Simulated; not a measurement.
# Te4In2Ag2, a composed functional: a self-consistent calculation at fixed positions

Program: an electronic-structure code (development build), plane waves with its own PAW datasets. The cell matches entry 1509413 of the Crystallography Open Database, at 1.002 times its volume per atom.

## Input

Lengths are in Å, energies in eV and positions fractional. Keys for the starting density, mixing and convergence are left out.

```yaml
crystal:
  lattice:
    - [0.0, 6.41037, 0.0]
    - [6.41037, 0.0, 0.0]
    - [3.205185, 3.205185, -6.284284]
  atoms:
    - { symbol: Te, position: [0.375, 0.375, 0.75] }
    - { symbol: Te, position: [0.625, 0.125, 0.25] }
    - { symbol: Te, position: [0.875, 0.875, 0.75] }
    - { symbol: Te, position: [0.125, 0.625, 0.25] }
    - { symbol: In, position: [0.5, 0.5, 0.0] }
    - { symbol: In, position: [0.25, 0.75, 0.5] }
    - { symbol: Ag, position: [0.0, 0.0, 0.0] }
    - { symbol: Ag, position: [0.75, 0.25, 0.5] }
kpoints:
  mp_grid: { grid: [3, 3, 3], shift: [0.0, 0.0, 0.0] }
magnetization:
  spin_polarized: false
scf:
  occupations: { method: fermi_dirac, width: 0.0225 }
  lower_state_search: "off"
hamiltonian:
  pseudopotentials: { kind: paw }
  xc: { exchange: r2scan, correlation: pbesol }
basis:
  ecutwfc: 500
```

## Result

- Free energy: -54487.0234 eV per cell, -6810.8779 eV per atom (its zero depends on the PAW datasets)
- Energy extrapolated to zero smearing: -54487.0234 eV per cell
- Valence electrons: 128
- k-points at the start of the run: 6
- Spin: not polarised

Electrons near each atom are the smooth valence density's integral over a sphere (radii in Å: Te 1.40, In 1.40, Ag 1.40). The spheres may overlap, only waves up to 11 Å⁻¹ are summed, and the values aren't ionic charges.

| Atom | Electrons |
|---|---|
| Te 1 | 14.22 |
| Te 2 | 14.22 |
| Te 3 | 14.22 |
| Te 4 | 14.22 |
| In 5 | 11.45 |
| In 6 | 11.45 |
| Ag 7 | 18.08 |
| Ag 8 | 18.08 |

Long-wave Fourier components of the smooth valence density, as its integral over the cell times exp(-iG·r), in electrons:

| h k l | d, Å | Re | Im |
|---|---|---|---|
| 0 1 0 | 5.710 | 6.01 | -6.01 |
| 0 1 1 | 5.710 | 6.01 | 6.01 |
| 1 0 0 | 5.710 | 6.01 | 6.01 |
| 1 0 1 | 5.710 | 6.01 | -6.01 |
| 1 1 0 | 3.676 | 46.2 | 44.0 |
| 1 1 2 | 3.676 | 46.2 | -44.0 |
| 1 -1 1 | 3.676 | 46.2 | 44.0 |
| 1 -1 -1 | 3.676 | 46.2 | -44.0 |
| 0 1 2 | 3.507 | 5.57 | -5.57 |
| 0 1 -1 | 3.507 | 5.57 | 5.57 |
| 1 0 2 | 3.507 | 5.57 | 5.57 |
| 1 0 -1 | 3.507 | 5.57 | -5.57 |
| 0 2 1 | 3.205 | 2.65 | 0.00 |
| 2 0 1 | 3.205 | 2.65 | 0.00 |

This state isn't known to be the ground state.
